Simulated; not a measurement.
# Cu4Te2, a composed functional: a self-consistent calculation at fixed positions

Program: an electronic-structure code (development build), plane waves with its own PAW datasets. The cell is a known structure type with other elements put in, at an estimated volume. It was generated, and needn't be a real material.

## Input

Lengths are in Å, energies in eV and positions fractional. Keys for the starting density, mixing and convergence are left out.

```yaml
crystal:
  lattice:
    - [4.172377, 0.0, 0.0]
    - [0.0, 4.172377, 0.0]
    - [0.0, 0.0, 6.366406]
  atoms:
    - { symbol: Cu, position: [0.0, 0.0, 0.0] }
    - { symbol: Cu, position: [0.5, 0.5, 0.0] }
    - { symbol: Te, position: [0.5, 0.0, 0.7] }
    - { symbol: Te, position: [0.0, 0.5, 0.3] }
    - { symbol: Cu, position: [0.5, 0.0, 0.27] }
    - { symbol: Cu, position: [0.0, 0.5, 0.73] }
kpoints:
  mp_grid: { grid: [4, 4, 3], shift: [0.5, 0.5, 0.5] }
magnetization:
  spin_polarized: false
scf:
  occupations: { method: fermi_dirac }
  lower_state_search: "off"
hamiltonian:
  pseudopotentials: { kind: paw }
  xc: { exchange: r2scan, correlation: pbesol }
basis:
  ecutwfc: 500
```

## Result

- Free energy: -40551.9087 eV per cell, -6758.6514 eV per atom (its zero depends on the PAW datasets)
- Energy extrapolated to zero smearing: -40551.8903 eV per cell
- Valence electrons: 108
- k-points at the start of the run: 6
- Spin: not polarised

Electrons near each atom are the smooth valence density's integral over a sphere (radii in Å: Cu 1.40, Te 1.40). The spheres may overlap, only waves up to 11 Å⁻¹ are summed, and the values aren't ionic charges.

| Atom | Electrons |
|---|---|
| Cu 1 | 18.46 |
| Cu 2 | 18.46 |
| Te 3 | 14.12 |
| Te 4 | 14.12 |
| Cu 5 | 18.41 |
| Cu 6 | 18.41 |

Long-wave Fourier components of the smooth valence density, as the integral over the cell of the density times exp(-iG·r), in electrons:

| h k l | d, Å | Re | Im |
|---|---|---|---|
| 0 0 1 | 6.366 | 22.4 | 0.00 |
| 0 1 1 | 3.490 | 0.00 | -10.7 |
| 0 1 -1 | 3.490 | 0.00 | 10.7 |
| 1 0 1 | 3.490 | 0.00 | 10.7 |
| 1 0 -1 | 3.490 | 0.00 | -10.7 |
| 0 0 2 | 3.183 | -15.1 | 0.00 |
| 1 1 0 | 2.950 | -18.5 | 0.00 |
| 1 -1 0 | 2.950 | -18.5 | 0.00 |
| 1 1 1 | 2.677 | 36.3 | 0.00 |
| 1 1 -1 | 2.677 | 36.3 | 0.00 |
| 1 -1 1 | 2.677 | 36.3 | 0.00 |
| 1 -1 -1 | 2.677 | 36.3 | 0.00 |
| 0 1 2 | 2.531 | 0.00 | -2.72 |
| 0 1 -2 | 2.531 | 0.00 | 2.72 |

This state isn't known to be the ground state.
